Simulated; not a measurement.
# Au2Cs2Cl6, a composed functional: a self-consistent calculation at fixed positions

Program: an electronic-structure code (development build), plane waves with its own PAW datasets. The cell matches entry 1010201 of the Crystallography Open Database, at 1.038 times its volume per atom.

## Input

Lengths are in Å, energies in eV and positions fractional. Keys for the starting density, mixing and convergence are left out.

```yaml
crystal:
  lattice:
    - [0.0, 7.584662, 0.0]
    - [7.584662, 0.0, 0.0]
    - [3.792331, 3.792331, -5.50369]
  atoms:
    - { symbol: Au, position: [0.0, 0.0, 0.0] }
    - { symbol: Au, position: [0.5, 0.5, 0.0] }
    - { symbol: Cs, position: [0.75, 0.25, 0.5] }
    - { symbol: Cs, position: [0.25, 0.75, 0.5] }
    - { symbol: Cl, position: [0.288, 0.288, 0.424] }
    - { symbol: Cl, position: [0.712, 0.712, 0.576] }
    - { symbol: Cl, position: [0.228, 0.228, 0.0] }
    - { symbol: Cl, position: [0.228, 0.772, 0.0] }
    - { symbol: Cl, position: [0.772, 0.772, 0.0] }
    - { symbol: Cl, position: [0.772, 0.228, 0.0] }
kpoints:
  mp_grid: { grid: [3, 3, 3], shift: [0.0, 0.0, 0.0] }
magnetization:
  spin_polarized: false
scf:
  occupations: { method: fermi_dirac }
  lower_state_search: "off"
hamiltonian:
  pseudopotentials: { kind: paw }
  xc: { exchange: r2scan, correlation: pbe }
basis:
  ecutwfc: 500
```

## Result

- Free energy: -44208.5289 eV per cell, -4420.8529 eV per atom (its zero depends on the PAW datasets)
- Energy extrapolated to zero smearing: -44208.5174 eV per cell
- Valence electrons: 98
- k-points at the start of the run: 6
- Spin: not polarised

Electrons near each atom are the smooth valence density's integral over a sphere (radii in Å: Au 1.40, Cs 1.40, Cl 1.28). The spheres may overlap, only waves up to 11 Å⁻¹ are summed, and the values aren't ionic charges.

| Atom | Electrons |
|---|---|
| Au 1 | 17.69 |
| Au 2 | 17.76 |
| Cs 3 | 6.68 |
| Cs 4 | 6.68 |
| Cl 5 | 6.27 |
| Cl 6 | 6.27 |
| Cl 7 | 6.20 |
| Cl 8 | 6.20 |
| Cl 9 | 6.20 |
| Cl 10 | 6.20 |

Long-wave Fourier components of the smooth valence density, as its integral over the cell times exp(-iG·r), in electrons:

| h k l | d, Å | Re | Im |
|---|---|---|---|
| 0 1 0 | 6.245 | 0.39 | 0.00 |
| 0 1 1 | 6.245 | 0.39 | 0.00 |
| 1 0 0 | 6.245 | 0.39 | 0.00 |
| 1 0 1 | 6.245 | 0.39 | 0.00 |
| 0 0 1 | 5.504 | 32.7 | 0.00 |
| 1 1 1 | 5.363 | 31.7 | 0.00 |
| 1 -1 0 | 5.363 | 31.7 | 0.00 |
| 1 1 0 | 3.841 | 28.6 | 0.00 |
| 1 1 2 | 3.841 | 28.6 | 0.00 |
| 1 -1 1 | 3.841 | 28.6 | 0.00 |
| 1 -1 -1 | 3.841 | 28.6 | 0.00 |
| 0 2 1 | 3.792 | 27.8 | 0.00 |
| 2 0 1 | 3.792 | 27.8 | 0.00 |
| 0 1 2 | 3.303 | 7.35 | 0.00 |

This state isn't known to be the ground state.
